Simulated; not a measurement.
# S8P2Re6, r2SCAN: a self-consistent calculation at fixed positions

Program: an electronic-structure code (development build), plane waves with its own PAW datasets. The cell is a known structure type with other elements put in, at an estimated volume. It was generated, and needn't be a real material.

## Input

Lengths are in Å, energies in eV and positions fractional. Keys for the starting density, mixing and convergence are left out.

```yaml
crystal:
  lattice:
    - [7.34786, 0.0, 0.0]
    - [0.0, 6.364002, 0.0]
    - [0.0, 0.0, 6.097242]
  atoms:
    - { symbol: S, position: [0.5, 0.68351, 0.64934] }
    - { symbol: S, position: [0.0, 0.31649, 0.14934] }
    - { symbol: P, position: [0.5, 0.67577, 0.00079] }
    - { symbol: P, position: [0.0, 0.32423, 0.50079] }
    - { symbol: S, position: [0.5, 0.36266, 0.12443] }
    - { symbol: S, position: [0.0, 0.63734, 0.62443] }
    - { symbol: Re, position: [0.25567, 0.18008, 0.98917] }
    - { symbol: Re, position: [0.24433, 0.81992, 0.48917] }
    - { symbol: Re, position: [0.74433, 0.18008, 0.98917] }
    - { symbol: Re, position: [0.75567, 0.81992, 0.48917] }
    - { symbol: S, position: [0.23839, 0.16421, 0.61509] }
    - { symbol: S, position: [0.26161, 0.83579, 0.11509] }
    - { symbol: S, position: [0.76161, 0.16421, 0.61509] }
    - { symbol: S, position: [0.73839, 0.83579, 0.11509] }
    - { symbol: Re, position: [0.5, 0.35175, 0.50364] }
    - { symbol: Re, position: [0.0, 0.64825, 0.00364] }
kpoints:
  mp_grid: { grid: [3, 3, 3], shift: [0.0, 0.0, 0.0] }
magnetization:
  spin_polarized: false
scf:
  occupations: { method: tetrahedron }
  lower_state_search: "off"
hamiltonian:
  pseudopotentials: { kind: paw }
  xc: r2scan
basis:
  ecutwfc: 500
```

## Result

- Free energy: -74041.2605 eV per cell, -4627.5788 eV per atom (its zero depends on the PAW datasets)
- Valence electrons: 148
- k-points at the start of the run: 8
- Spin: not polarised

Electrons near each atom are the smooth valence density's integral over a sphere (radii in Å: S 1.32, P 1.39, Re 1.40). The spheres may overlap, only waves up to 11 Å⁻¹ are summed, and the values aren't ionic charges.

| Atom | Electrons |
|---|---|
| S 1 | 5.97 |
| S 2 | 5.97 |
| P 3 | 5.19 |
| P 4 | 5.19 |
| S 5 | 5.95 |
| S 6 | 5.95 |
| Re 7 | 13.91 |
| Re 8 | 13.91 |
| Re 9 | 13.91 |
| Re 10 | 13.91 |
| S 11 | 5.89 |
| S 12 | 5.89 |
| S 13 | 5.89 |
| S 14 | 5.89 |
| Re 15 | 13.80 |
| Re 16 | 13.80 |

Long-wave Fourier components of the smooth valence density, as its integral over the cell times exp(-iG·r), in electrons:

| h k l | d, Å | Re | Im |
|---|---|---|---|
| 0 1 0 | 6.364 | 2.79 | 0.00 |
| 1 1 0 | 4.811 | 0.00 | 12.1 |
| 1 -1 0 | 4.811 | 0.00 | -12.1 |
| 1 0 1 | 4.692 | 13.2 | -0.65 |
| 1 0 -1 | 4.692 | 13.2 | 0.65 |
| 0 1 1 | 4.403 | 2.09 | -15.5 |
| 0 1 -1 | 4.403 | -2.09 | -15.5 |
| 1 1 1 | 3.777 | -9.37 | -0.41 |
| 1 1 -1 | 3.777 | -9.37 | 0.41 |
| 1 -1 1 | 3.777 | -9.37 | -0.41 |
| 1 -1 -1 | 3.777 | -9.37 | 0.41 |
| 2 0 0 | 3.674 | -14.8 | 0.00 |
| 0 2 0 | 3.182 | -39.4 | 0.00 |
| 2 1 0 | 3.182 | -38.6 | 0.00 |

This state isn't known to be the ground state.
